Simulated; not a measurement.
# TiH2Ge2Mg4, a composed functional: a self-consistent calculation at fixed positions

Program: an electronic-structure code (development build), plane waves with its own PAW datasets. The cell is a stack of two films. It was generated, and needn't be a real material.

## Input

Lengths are in Å, energies in eV and positions fractional. Keys for the starting density, mixing and convergence are left out.

```yaml
crystal:
  lattice:
    - [3.886828, -0.076556, 0.080108]
    - [2.009714, -3.314529, 0.063237]
    - [0.257875, -0.086175, 12.718977]
  atoms:
    - { symbol: Ti, position: [0.755916, 0.787029, 0.029403] }
    - { symbol: H, position: [0.10234, 0.150481, 0.054757] }
    - { symbol: H, position: [0.745507, 0.826112, 0.135906] }
    - { symbol: Ge, position: [0.068873, 0.181247, 0.354816] }
    - { symbol: Ge, position: [0.405181, 0.440564, 0.758015] }
    - { symbol: Mg, position: [0.393136, 0.467465, 0.453578] }
    - { symbol: Mg, position: [0.727497, 0.858282, 0.873632] }
    - { symbol: Mg, position: [0.756275, 0.783873, 0.248053] }
    - { symbol: Mg, position: [0.101025, 0.164313, 0.661615] }
kpoints:
  mp_grid: { grid: [6, 6, 2], shift: [0.0, 0.0, 0.0] }
magnetization:
  spin_polarized: true
scf:
  occupations: { method: fermi_dirac }
hamiltonian:
  pseudopotentials: { kind: paw }
  xc: { exchange: r2scan, correlation: pbesol }
basis:
  ecutwfc: 500
```

## Result

- Free energy: -18863.1489 eV per cell, -2095.9054 eV per atom (its zero depends on the PAW datasets)
- Energy extrapolated to zero smearing: -18863.1131 eV per cell
- Valence electrons: 82
- k-points at the start of the run: 40
- Spin: collinear
- Total spin moment of the cell: about 2.8 μB

Electrons near each atom are the smooth valence density's integral over a sphere (radii in Å: Ti 1.40, H 0.66, Ge 1.40, Mg 1.40). The spheres may overlap, only waves up to 11 Å⁻¹ are summed, and the values aren't ionic charges. The spin moments are the program's own, from other spheres that don't overlap.

| Atom | Electrons | Spin moment, μB |
|---|---|---|
| Ti 1 | 11.31 | 0.73 |
| H 2 | 0.62 | 0.00 |
| H 3 | 0.99 | 0.01 |
| Ge 4 | 13.25 | 0.02 |
| Ge 5 | 13.22 | 0.00 |
| Mg 6 | 9.02 | 0.01 |
| Mg 7 | 9.48 | 0.04 |
| Mg 8 | 9.40 | 0.00 |
| Mg 9 | 9.03 | 0.01 |

Long-wave Fourier components of the smooth valence density, as its integral over the cell times exp(-iG·r), in electrons:

| h k l | d, Å | Re | Im |
|---|---|---|---|
| 0 0 1 | 12.710 | -2.20 | 2.30 |
| 0 0 2 | 6.355 | -11.3 | 14.1 |
| 0 0 3 | 4.237 | 13.1 | -14.0 |
| 1 1 0 | 3.399 | -12.3 | 3.87 |
| 1 1 1 | 3.318 | -25.7 | 18.0 |
| 1 0 0 | 3.283 | 1.14 | 3.83 |
| 0 1 0 | 3.274 | 0.17 | -0.31 |
| 1 1 -1 | 3.250 | -7.03 | 0.90 |
| 1 0 1 | 3.200 | 5.15 | 11.4 |
| 0 1 1 | 3.180 | 13.6 | 14.8 |
| 0 0 4 | 3.178 | 4.48 | 0.06 |
| 0 1 -1 | 3.161 | 1.32 | 27.8 |
| 1 0 -1 | 3.157 | -12.2 | 31.8 |
| 1 1 2 | 3.051 | -4.67 | 2.61 |

This state isn't known to be the ground state.
